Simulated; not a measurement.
# Cu6P2S8, r2SCAN +U: a self-consistent calculation at fixed positions

Program: an electronic-structure code (development build), plane waves with its own PAW datasets. The cell matches entry 8104123 of the Crystallography Open Database, at 1.007 times its volume per atom.

## Input

Lengths are in Å, energies in eV and positions fractional. Keys for the starting density, mixing and convergence are left out.

```yaml
crystal:
  lattice:
    - [7.2988444, 0.0, 0.0]
    - [0.0, 6.35362416, 0.0]
    - [0.0, 0.0, 6.08890235]
  atoms:
    - { symbol: Cu, position: [0.74561, 0.17836, 0.0873] }
    - { symbol: Cu, position: [0.75439, 0.82164, 0.5873] }
    - { symbol: Cu, position: [0.25439, 0.17836, 0.0873] }
    - { symbol: Cu, position: [0.24561, 0.82164, 0.5873] }
    - { symbol: P, position: [0.0, 0.32341, 0.5999] }
    - { symbol: P, position: [0.5, 0.67659, 0.0999] }
    - { symbol: Cu, position: [0.0, 0.64755, 0.09834] }
    - { symbol: Cu, position: [0.5, 0.35245, 0.59834] }
    - { symbol: S, position: [0.0, 0.31751, 0.2584] }
    - { symbol: S, position: [0.5, 0.68249, 0.7584] }
    - { symbol: S, position: [0.0, 0.6281, 0.7176] }
    - { symbol: S, position: [0.5, 0.3719, 0.2176] }
    - { symbol: S, position: [0.73302, 0.832, 0.2102] }
    - { symbol: S, position: [0.76698, 0.168, 0.7102] }
    - { symbol: S, position: [0.26698, 0.832, 0.2102] }
    - { symbol: S, position: [0.23302, 0.168, 0.7102] }
kpoints:
  mp_grid: { grid: [3, 3, 3], shift: [0.0, 0.5, 0.0] }
magnetization:
  spin_polarized: false
scf:
  occupations: { method: fermi_dirac }
  lower_state_search: "off"
hamiltonian:
  pseudopotentials: { kind: paw }
  xc: r2scan
  hubbard:
    projectors: all-electron-ortho-atomic
    sites: [{ species: Cu, l: d, u_eff: 2.8 }]
basis:
  ecutwfc: 500
```

## Result

- Free energy: -48556.7114 eV per cell, -3034.7945 eV per atom (its zero depends on the PAW datasets)
- Energy extrapolated to zero smearing: -48556.7114 eV per cell
- Valence electrons: 172
- k-points at the start of the run: 8
- Spin: not polarised

Electrons near each atom are the smooth valence density's integral over a sphere (radii in Å: Cu 1.40, P 1.39, S 1.32). The spheres may overlap, only waves up to 11 Å⁻¹ are summed, and the values aren't ionic charges.

| Atom | Electrons |
|---|---|
| Cu 1 | 18.74 |
| Cu 2 | 18.74 |
| Cu 3 | 18.74 |
| Cu 4 | 18.74 |
| P 5 | 5.45 |
| P 6 | 5.45 |
| Cu 7 | 18.64 |
| Cu 8 | 18.64 |
| S 9 | 5.61 |
| S 10 | 5.61 |
| S 11 | 5.60 |
| S 12 | 5.60 |
| S 13 | 5.58 |
| S 14 | 5.58 |
| S 15 | 5.58 |
| S 16 | 5.58 |

Eigenvalues of the Hubbard occupation matrices (for one spin):

- Cu 1 3d: 0.98 0.98 0.98 0.99 0.99
- Cu 2 3d: 0.98 0.98 0.98 0.99 0.99
- Cu 3 3d: 0.98 0.98 0.98 0.99 0.99
- Cu 4 3d: 0.98 0.98 0.98 0.99 0.99
- Cu 7 3d: 0.98 0.98 0.98 0.99 0.99
- Cu 8 3d: 0.98 0.98 0.98 0.99 0.99

Long-wave Fourier components of the smooth valence density, as its integral over the cell times exp(-iG·r), in electrons:

| h k l | d, Å | Re | Im |
|---|---|---|---|
| 0 1 0 | 6.354 | 4.93 | 0.00 |
| 1 1 0 | 4.792 | 0.00 | 19.9 |
| 1 -1 0 | 4.792 | 0.00 | -19.9 |
| 1 0 1 | 4.676 | 18.3 | -13.3 |
| 1 0 -1 | 4.676 | 18.3 | 13.3 |
| 0 1 1 | 4.396 | -12.2 | -22.4 |
| 0 1 -1 | 4.396 | 12.2 | -22.4 |
| 1 1 1 | 3.766 | -13.5 | 9.10 |
| 1 1 -1 | 3.766 | -13.5 | -9.10 |
| 1 -1 1 | 3.766 | -13.5 | 9.10 |
| 1 -1 -1 | 3.766 | -13.5 | -9.10 |
| 2 0 0 | 3.649 | -26.7 | 0.00 |
| 0 2 0 | 3.177 | -57.5 | 0.00 |
| 2 1 0 | 3.164 | -57.2 | 0.00 |

This state isn't known to be the ground state.
